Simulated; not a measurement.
# Sr2PbTaO6, a composed functional: a self-consistent calculation at fixed positions

Program: an electronic-structure code (development build), plane waves with its own PAW datasets. The cell is a known structure type with other elements put in, at an estimated volume. It was generated, and needn't be a real material.

## Input

Lengths are in Å, energies in eV and positions fractional. Keys for the starting density, mixing and convergence are left out.

```yaml
crystal:
  lattice:
    - [0.0, 5.688052, 0.0]
    - [5.688052, 0.0, 0.0]
    - [2.844026, 2.844026, -4.027209]
  atoms:
    - { symbol: Sr, position: [0.75, 0.25, 0.5] }
    - { symbol: Sr, position: [0.25, 0.75, 0.5] }
    - { symbol: Pb, position: [0.0, 0.0, 0.0] }
    - { symbol: Ta, position: [0.5, 0.5, 0.0] }
    - { symbol: O, position: [0.2499, 0.2499, 0.5002] }
    - { symbol: O, position: [0.7501, 0.7501, 0.4998] }
    - { symbol: O, position: [0.2327, 0.2671, 0.0] }
    - { symbol: O, position: [0.2671, 0.7673, 0.0] }
    - { symbol: O, position: [0.7673, 0.7329, 0.0] }
    - { symbol: O, position: [0.7329, 0.2327, 0.0] }
kpoints:
  mp_grid: { grid: [4, 4, 5], shift: [0.0, 0.0, 0.5] }
magnetization:
  spin_polarized: false
scf:
  occupations: { method: fermi_dirac }
  lower_state_search: "off"
hamiltonian:
  pseudopotentials: { kind: paw }
  xc: { exchange: pbe, correlation: pbe }
basis:
  ecutwfc: 420
```

## Result

- Free energy: -32336.9935 eV per cell, -3233.6994 eV per atom (its zero depends on the PAW datasets)
- Energy extrapolated to zero smearing: -32336.8933 eV per cell
- Valence electrons: 83
- k-points at the start of the run: 42
- Spin: not polarised

Electrons near each atom are the smooth valence density's integral over a sphere (radii in Å: Sr 1.40, Pb 1.40, Ta 1.40, O 0.95). The spheres may overlap, only waves up to 11 Å⁻¹ are summed, and the values aren't ionic charges.

| Atom | Electrons |
|---|---|
| Sr 1 | 8.03 |
| Sr 2 | 8.03 |
| Pb 3 | 12.99 |
| Ta 4 | 11.87 |
| O 5 | 5.79 |
| O 6 | 5.79 |
| O 7 | 5.79 |
| O 8 | 5.79 |
| O 9 | 5.79 |
| O 10 | 5.79 |

Long-wave Fourier components of the smooth valence density, as its integral over the cell times exp(-iG·r), in electrons:

| h k l | d, Å | Re | Im |
|---|---|---|---|
| 0 1 0 | 4.646 | 1.00 | 0.00 |
| 0 1 1 | 4.646 | 1.00 | 0.00 |
| 1 0 0 | 4.646 | 1.00 | 0.00 |
| 1 0 1 | 4.646 | 1.00 | 0.00 |
| 0 0 1 | 4.027 | 16.1 | 0.00 |
| 1 1 1 | 4.022 | 15.8 | 0.00 |
| 1 -1 0 | 4.022 | 15.8 | 0.00 |
| 1 1 0 | 2.846 | 12.8 | 0.00 |
| 1 1 2 | 2.846 | 12.8 | 0.00 |
| 1 -1 1 | 2.846 | 12.8 | 0.00 |
| 1 -1 -1 | 2.846 | 12.8 | 0.00 |
| 0 2 1 | 2.844 | 13.5 | 0.00 |
| 2 0 1 | 2.844 | 13.5 | 0.00 |
| 0 1 2 | 2.428 | 0.96 | 0.00 |

This state isn't known to be the ground state.
